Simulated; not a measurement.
# Au3Cd, PBE: a self-consistent calculation at fixed positions

Program: an electronic-structure code (development build), plane waves with its own PAW datasets. The cell is strained, with displaced atoms. It was generated, and needn't be a real material.

## Input

Lengths are in Å, energies in eV and positions fractional. Keys for the starting density, mixing and convergence are left out.

```yaml
crystal:
  lattice:
    - [4.077282, 0.005379, -0.01675]
    - [0.005379, 4.071537, 0.000524]
    - [-0.01684, 0.000527, 4.214187]
  atoms:
    - { symbol: Au, position: [0.043131, 0.542931, 0.488849] }
    - { symbol: Au, position: [0.536034, 0.003528, 0.482883] }
    - { symbol: Cd, position: [0.878283, 0.947363, 0.062196] }
    - { symbol: Au, position: [0.498554, 0.520911, 0.007526] }
kpoints:
  mp_grid: { grid: [5, 5, 4], shift: [0.5, 0.5, 0.5] }
magnetization:
  spin_polarized: false
scf:
  occupations: { method: fermi_dirac }
  lower_state_search: "off"
hamiltonian:
  pseudopotentials: { kind: paw }
  xc: pbe
basis:
  ecutwfc: 420
```

## Result

- Free energy: -47700.1375 eV per cell, -11925.0344 eV per atom (its zero depends on the PAW datasets)
- Energy extrapolated to zero smearing: -47700.1164 eV per cell
- Valence electrons: 77
- k-points at the start of the run: 50
- Spin: not polarised

Electrons near each atom are the smooth valence density's integral over a sphere (radii in Å: Au 1.40, Cd 1.40). The spheres may overlap, only waves up to 11 Å⁻¹ are summed, and the values aren't ionic charges.

| Atom | Electrons |
|---|---|
| Au 1 | 17.95 |
| Au 2 | 18.10 |
| Cd 3 | 19.38 |
| Au 4 | 18.04 |

Long-wave Fourier components of the smooth valence density, as its integral over the cell times exp(-iG·r), in electrons:

| h k l | d, Å | Re | Im |
|---|---|---|---|
| 0 0 1 | 4.214 | 0.23 | -9.43 |
| 1 0 0 | 4.077 | -3.20 | 10.2 |
| 0 1 0 | 4.072 | 1.16 | 10.6 |
| 1 0 -1 | 2.942 | -6.16 | 11.6 |
| 0 1 1 | 2.929 | 1.72 | -2.01 |
| 0 1 -1 | 2.928 | -2.08 | 7.37 |
| 1 0 1 | 2.918 | 0.99 | 6.19 |
| 1 1 0 | 2.885 | -3.46 | 18.9 |
| 1 -1 0 | 2.877 | 0.69 | 9.38 |
| 1 1 -1 | 2.387 | 26.1 | 1.94 |
| 1 -1 -1 | 2.383 | 34.3 | 6.43 |
| 1 1 1 | 2.374 | 34.5 | 0.26 |
| 1 -1 1 | 2.370 | 38.2 | 1.09 |
| 0 0 2 | 2.107 | 29.7 | -4.91 |

This state isn't known to be the ground state.
